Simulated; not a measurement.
# La2Fe2As2O2, r2SCAN +U: a self-consistent calculation at fixed positions

Program: an electronic-structure code (development build), plane waves with its own PAW datasets. The cell matches entry 4107570 of the Crystallography Open Database, at 1.042 times its volume per atom.

## Input

Lengths are in Å, energies in eV and positions fractional. Keys for the starting density, mixing and convergence are left out.

```yaml
crystal:
  lattice:
    - [4.0915173, 0.0, 0.0]
    - [0.0, 4.0915173, 0.0]
    - [0.0, 0.0, 8.86260692]
  atoms:
    - { symbol: La, position: [0.25, 0.25, 0.14154] }
    - { symbol: La, position: [0.75, 0.75, 0.85846] }
    - { symbol: Fe, position: [0.75, 0.25, 0.5], spin: 4.0 }
    - { symbol: Fe, position: [0.25, 0.75, 0.5], spin: -4.0 }
    - { symbol: As, position: [0.25, 0.25, 0.6512] }
    - { symbol: As, position: [0.75, 0.75, 0.3488] }
    - { symbol: O, position: [0.75, 0.25, 0.0] }
    - { symbol: O, position: [0.25, 0.75, 0.0] }
kpoints:
  mp_grid: { grid: [5, 5, 2], shift: [0.0, 0.0, 0.5] }
magnetization:
  spin_polarized: true
scf:
  occupations: { method: fermi_dirac }
hamiltonian:
  pseudopotentials: { kind: paw }
  xc: r2scan
  hubbard:
    projectors: all-electron-ortho-atomic
    sites: [{ species: Fe, l: d, u_eff: 2.97 }]
basis:
  ecutwfc: 500
```

## Result

- Free energy: -32375.2071 eV per cell, -4046.9009 eV per atom (its zero depends on the PAW datasets)
- Energy extrapolated to zero smearing: -32375.2065 eV per cell
- Valence electrons: 96
- k-points at the start of the run: 6
- Spin: collinear
- Total spin moment of the cell: about 0.0 μB

Electrons near each atom are the smooth valence density's integral over a sphere (radii in Å: La 1.40, Fe 1.40, As 1.40, O 0.95). The spheres may overlap, only waves up to 11 Å⁻¹ are summed, and the values aren't ionic charges. The spin moments are the program's own, from other spheres that don't overlap.

| Atom | Electrons | Spin moment, μB |
|---|---|---|
| La 1 | 8.21 | 0.00 |
| La 2 | 8.21 | 0.00 |
| Fe 3 | 15.53 | 3.17 |
| Fe 4 | 15.53 | -3.17 |
| As 5 | 14.42 | 0.00 |
| As 6 | 14.42 | 0.00 |
| O 7 | 5.73 | 0.00 |
| O 8 | 5.73 | 0.00 |

Long-wave Fourier components of the smooth valence density, as its integral over the cell times exp(-iG·r), in electrons:

| h k l | d, Å | Re | Im |
|---|---|---|---|
| 0 0 1 | 8.863 | -23.3 | 0.00 |
| 0 0 2 | 4.431 | 27.0 | 0.00 |
| 0 1 1 | 3.715 | 10.3 | 0.00 |
| 0 1 -1 | 3.715 | -10.3 | 0.00 |
| 1 0 1 | 3.715 | 10.3 | 0.00 |
| 1 0 -1 | 3.715 | -10.3 | 0.00 |
| 0 1 2 | 3.006 | -27.1 | 0.00 |
| 0 1 -2 | 3.006 | 27.1 | 0.00 |
| 1 0 2 | 3.006 | -27.1 | 0.00 |
| 1 0 -2 | 3.006 | 27.1 | 0.00 |
| 0 0 3 | 2.954 | -1.18 | 0.00 |
| 1 1 0 | 2.893 | 4.01 | 0.00 |
| 1 -1 0 | 2.893 | -4.01 | 0.00 |
| 1 1 1 | 2.750 | -6.28 | 0.00 |

This state isn't known to be the ground state.
